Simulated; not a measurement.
# Bi4Th2, a composed functional: a self-consistent calculation at fixed positions

Program: an electronic-structure code (development build), plane waves with its own PAW datasets. The cell is strained, with displaced atoms. It was generated, and needn't be a real material.

## Input

Lengths are in Å, energies in eV and positions fractional. Keys for the starting density, mixing and convergence are left out.

```yaml
crystal:
  lattice:
    - [4.612132, -0.014329, 0.034587]
    - [-0.014329, 4.437835, 0.018304]
    - [0.071591, 0.037888, 9.388316]
  atoms:
    - { symbol: Bi, position: [0.942407, 0.034534, 0.015869] }
    - { symbol: Bi, position: [0.48353, 0.495173, 0.000645] }
    - { symbol: Bi, position: [0.500348, 0.974662, 0.669714] }
    - { symbol: Bi, position: [0.017645, 0.546096, 0.387846] }
    - { symbol: Th, position: [0.469345, 0.992131, 0.287511] }
    - { symbol: Th, position: [0.029081, 0.475633, 0.744862] }
kpoints:
  mp_grid: { grid: [3, 3, 1], shift: [0, 0, 0] }
magnetization:
  spin_polarized: false
scf:
  occupations: { method: fermi_dirac }
hamiltonian:
  pseudopotentials: { kind: paw }
  xc: { preset: r2scan0, exx: 0.279 }
basis:
  ecutwfc: 500
```

## Result

The hybrid ran on the mesh above. Its free energy and density were then corrected to a 4×4×2 mesh, by adding the change that an r2SCAN run showed between the two meshes.

- Free energy: -76118.6167 eV per cell, -12686.4361 eV per atom (its zero depends on the PAW datasets)
- Valence electrons: 84
- k-points at the start of the run: 5
- Spin: not polarised

Electrons near each atom are the smooth valence density's integral over a sphere (radii in Å: Bi 1.40, Th 1.40). The spheres may overlap, only waves up to 11 Å⁻¹ are summed, and the values aren't ionic charges.

| Atom | Electrons |
|---|---|
| Bi 1 | 12.97 |
| Bi 2 | 12.97 |
| Bi 3 | 13.04 |
| Bi 4 | 13.05 |
| Th 5 | 8.37 |
| Th 6 | 8.42 |

Long-wave Fourier components of the smooth valence density, as the integral over the cell of the density times exp(-iG·r), in electrons:

| h k l | d, Å | Re | Im |
|---|---|---|---|
| 0 0 1 | 9.387 | 7.54 | 2.03 |
| 0 0 2 | 4.694 | 4.57 | 2.05 |
| 1 0 0 | 4.612 | -0.67 | -1.07 |
| 0 1 0 | 4.438 | 0.09 | 1.52 |
| 1 0 1 | 4.164 | -2.78 | -1.19 |
| 1 0 -1 | 4.114 | -1.90 | 8.77 |
| 0 1 1 | 4.025 | 2.63 | -2.88 |
| 0 1 -1 | 3.999 | -0.35 | -8.35 |
| 1 0 2 | 3.315 | 6.91 | 15.9 |
| 1 0 -2 | 3.265 | 2.91 | -8.69 |
| 0 1 2 | 3.238 | -7.54 | -16.7 |
| 0 1 -2 | 3.211 | -4.00 | 12.7 |
| 1 -1 0 | 3.208 | -9.24 | 5.96 |
| 1 1 0 | 3.187 | -7.48 | 3.45 |

This state isn't known to be the ground state.
